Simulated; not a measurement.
# IrSb, r2SCAN with spin-orbit coupling: a self-consistent calculation at fixed positions

Program: an electronic-structure code (development build), plane waves with its own PAW datasets. The cell is a known structure type with other elements put in, at an estimated volume. It was generated, and needn't be a real material.

## Input

Lengths are in Å, energies in eV and positions fractional. Keys for the starting density, mixing and convergence are left out.

```yaml
crystal:
  lattice:
    - [0.0, 2.62817, 2.62817]
    - [2.62817, 0.0, 2.62817]
    - [2.62817, 2.62817, 0.0]
  atoms:
    - { symbol: Ir, position: [0.0, 0.0, 0.0], spin: 1, spin_axis: [0.70711, 0.70711, 0.0] }
    - { symbol: Sb, position: [0.5, 0.5, 0.5] }
kpoints:
  mp_grid: { grid: [6, 6, 6], shift: [0.0, 0.0, 0.0] }
magnetization:
  noncollinear: true
  spin_orbit: true
scf:
  occupations: { method: fermi_dirac }
hamiltonian:
  pseudopotentials: { kind: paw_fr }
  xc: r2scan
basis:
  ecutwfc: 500
```

## Result

- Free energy: -18411.7008 eV per cell, -9205.8504 eV per atom (its zero depends on the PAW datasets)
- Energy extrapolated to zero smearing: -18411.6870 eV per cell
- Valence electrons: 32
- k-points at the start of the run: 46
- Spin: spinor wavefunctions, with every site's spin moment under 0.01 μB

Electrons near each atom are the smooth valence density's integral over a sphere (radii in Å: Ir 1.40, Sb 1.40). The spheres may overlap, only waves up to 11 Å⁻¹ are summed, and the values aren't ionic charges.

| Atom | Electrons |
|---|---|
| Ir 1 | 16.30 |
| Sb 2 | 13.45 |

Long-wave Fourier components of the smooth valence density, as the integral over the cell of the density times exp(-iG·r), in electrons:

| h k l | d, Å | Re | Im |
|---|---|---|---|
| 0 0 1 | 3.035 | 1.22 | 0.00 |
| 0 1 0 | 3.035 | 1.22 | 0.00 |
| 1 0 0 | 3.035 | 1.22 | 0.00 |
| 1 1 1 | 3.035 | 1.22 | 0.00 |
| 0 1 1 | 2.628 | 16.5 | 0.00 |
| 1 0 1 | 2.628 | 16.5 | 0.00 |
| 1 1 0 | 2.628 | 16.5 | 0.00 |
| 0 1 -1 | 1.858 | 10.3 | 0.00 |
| 1 0 -1 | 1.858 | 10.3 | 0.00 |
| 1 1 2 | 1.858 | 10.3 | 0.00 |
| 1 2 1 | 1.858 | 10.3 | 0.00 |
| 1 -1 0 | 1.858 | 10.3 | 0.00 |
| 2 1 1 | 1.858 | 10.3 | 0.00 |
| 1 1 -1 | 1.585 | -0.94 | 0.00 |

This state isn't known to be the ground state.
